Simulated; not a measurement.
# CdIn2Te3, PBE: a self-consistent calculation at fixed positions

Program: an electronic-structure code (development build), plane waves with its own PAW datasets. The cell is a crystal's, with a point defect. It was generated, and needn't be a real material.

## Input

Lengths are in Å, energies in eV and positions fractional. Keys for the starting density, mixing and convergence are left out.

```yaml
crystal:
  lattice:
    - [-0.044929, 6.08387, 0.011445]
    - [6.06099, -0.044929, -0.115806]
    - [3.123752, 3.008033, -6.417847]
  atoms:
    - { symbol: Cd, position: [0.987368, 0.017727, 0.984025] }
    - { symbol: In, position: [0.495647, 0.467471, 0.028657] }
    - { symbol: In, position: [0.732335, 0.236988, 0.526385] }
    - { symbol: Te, position: [0.382801, 0.395362, 0.714925] }
    - { symbol: Te, position: [0.627189, 0.079548, 0.261871] }
    - { symbol: Te, position: [0.10955, 0.612757, 0.267418] }
kpoints:
  mp_grid: { grid: [4, 4, 3], shift: [0.0, 0.5, 0.0] }
magnetization:
  spin_polarized: false
scf:
  occupations: { method: fermi_dirac }
  lower_state_search: "off"
hamiltonian:
  pseudopotentials: { kind: paw }
  xc: pbe
basis:
  ecutwfc: 420
```

## Result

- Free energy: -40389.4549 eV per cell, -6731.5758 eV per atom (its zero depends on the PAW datasets)
- Energy extrapolated to zero smearing: -40389.4233 eV per cell
- Valence electrons: 94
- k-points at the start of the run: 24
- Spin: not polarised

Electrons near each atom are the smooth valence density's integral over a sphere (radii in Å: Cd 1.40, In 1.40, Te 1.40). The spheres may overlap, only waves up to 11 Å⁻¹ are summed, and the values aren't ionic charges.

| Atom | Electrons |
|---|---|
| Cd 1 | 18.77 |
| In 2 | 11.42 |
| In 3 | 11.55 |
| Te 4 | 14.21 |
| Te 5 | 14.22 |
| Te 6 | 14.18 |

Long-wave Fourier components of the smooth valence density, as its integral over the cell times exp(-iG·r), in electrons:

| h k l | d, Å | Re | Im |
|---|---|---|---|
| 0 0 1 | 6.362 | 12.3 | -12.5 |
| 0 1 1 | 5.550 | 20.4 | -0.41 |
| 1 0 0 | 5.495 | -3.35 | 3.82 |
| 1 0 1 | 5.481 | 17.5 | -14.3 |
| 0 1 0 | 5.392 | -1.20 | -20.4 |
| 1 -1 0 | 4.324 | 4.06 | 5.39 |
| 1 1 1 | 4.261 | 27.7 | 3.87 |
| 1 -1 -1 | 3.625 | 29.6 | -29.2 |
| 1 1 2 | 3.580 | 35.5 | -31.8 |
| 0 1 2 | 3.537 | 6.92 | 1.83 |
| 1 -1 1 | 3.529 | 32.3 | 31.0 |
| 1 1 0 | 3.502 | 28.5 | 34.3 |
| 1 0 -1 | 3.485 | 2.28 | 0.12 |
| 1 0 2 | 3.474 | 11.8 | 24.4 |

This state isn't known to be the ground state.
